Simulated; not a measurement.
# Au2Ag2Cs4Cl12, a composed functional: a self-consistent calculation at fixed positions

Program: an electronic-structure code (development build), plane waves with its own PAW datasets. The cell is strained, with displaced atoms. It was generated, and needn't be a real material.

## Input

Lengths are in Å, energies in eV and positions fractional. Keys for the starting density, mixing and convergence are left out.

```yaml
crystal:
  lattice:
    - [-3.603039, 3.722554, 5.504638]
    - [7.285222, -0.006389, 0.057333]
    - [3.590261, 10.952631, -5.369068]
  atoms:
    - { symbol: Au, position: [0.010239, 0.001784, 0.005746] }
    - { symbol: Au, position: [0.490216, 0.984529, 0.508257] }
    - { symbol: Ag, position: [0.257568, 0.493731, 0.259819] }
    - { symbol: Ag, position: [0.725713, 0.46642, 0.750073] }
    - { symbol: Cs, position: [0.118693, 0.240699, 0.633114] }
    - { symbol: Cs, position: [0.627906, 0.245056, 0.127946] }
    - { symbol: Cs, position: [0.385683, 0.761305, 0.866022] }
    - { symbol: Cs, position: [0.873076, 0.753525, 0.389275] }
    - { symbol: Cl, position: [0.446908, 0.288172, 0.851972] }
    - { symbol: Cl, position: [0.947276, 0.299022, 0.367462] }
    - { symbol: Cl, position: [0.074477, 0.729388, 0.63693] }
    - { symbol: Cl, position: [0.601945, 0.718199, 0.14409] }
    - { symbol: Cl, position: [0.109232, 0.229577, 0.107218] }
    - { symbol: Cl, position: [0.615415, 0.20597, 0.612977] }
    - { symbol: Cl, position: [0.113336, 0.775955, 0.11481] }
    - { symbol: Cl, position: [0.59551, 0.772592, 0.596761] }
    - { symbol: Cl, position: [0.393173, 0.794885, 0.38724] }
    - { symbol: Cl, position: [0.888395, 0.763417, 0.89061] }
    - { symbol: Cl, position: [0.399085, 0.216829, 0.391011] }
    - { symbol: Cl, position: [0.898375, 0.230796, 0.889747] }
kpoints:
  mp_grid: { grid: [3, 3, 2], shift: [0.5, 0.0, 0.0] }
magnetization:
  spin_polarized: false
scf:
  occupations: { method: fermi_dirac }
  lower_state_search: "off"
hamiltonian:
  pseudopotentials: { kind: paw }
  xc: { exchange: rpw86, correlation: lyp }
basis:
  ecutwfc: 420
```

## Result

- Free energy: -77757.2134 eV per cell, -3887.8607 eV per atom (its zero depends on the PAW datasets)
- Energy extrapolated to zero smearing: -77757.2105 eV per cell
- Valence electrons: 196
- k-points at the start of the run: 10
- Spin: not polarised

Electrons near each atom are the smooth valence density's integral over a sphere (radii in Å: Au 1.40, Ag 1.40, Cs 1.40, Cl 1.28). The spheres may overlap, only waves up to 11 Å⁻¹ are summed, and the values aren't ionic charges.

| Atom | Electrons |
|---|---|
| Au 1 | 17.96 |
| Au 2 | 18.30 |
| Ag 3 | 17.98 |
| Ag 4 | 18.19 |
| Cs 5 | 6.64 |
| Cs 6 | 6.64 |
| Cs 7 | 6.64 |
| Cs 8 | 6.64 |
| Cl 9 | 6.41 |
| Cl 10 | 6.25 |
| Cl 11 | 6.20 |
| Cl 12 | 6.19 |
| Cl 13 | 6.29 |
| Cl 14 | 6.32 |
| Cl 15 | 6.26 |
| Cl 16 | 6.44 |
| Cl 17 | 6.31 |
| Cl 18 | 6.19 |
| Cl 19 | 6.28 |
| Cl 20 | 6.22 |

Long-wave Fourier components of the smooth valence density, as the integral over the cell of the density times exp(-iG·r), in electrons:

| h k l | d, Å | Re | Im |
|---|---|---|---|
| 0 0 1 | 12.103 | -2.73 | 1.09 |
| 1 0 0 | 6.607 | -3.30 | -0.90 |
| 0 1 1 | 6.289 | 2.89 | -2.06 |
| 1 -1 0 | 6.250 | -1.03 | -1.12 |
| 1 0 1 | 6.156 | 3.48 | -1.45 |
| 0 1 0 | 6.117 | 3.80 | -2.42 |
| 0 0 2 | 6.052 | 3.50 | -0.68 |
| 1 -1 -1 | 6.030 | 2.59 | 1.38 |
| 1 0 -1 | 5.498 | 65.1 | 5.18 |
| 1 -1 1 | 5.174 | 64.1 | -6.89 |
| 0 1 2 | 5.164 | 63.7 | 0.90 |
| 0 1 -1 | 4.890 | -3.65 | -3.48 |
| 1 -1 -2 | 4.819 | 1.45 | 0.57 |
| 1 0 2 | 4.793 | 6.61 | -0.65 |

This state isn't known to be the ground state.
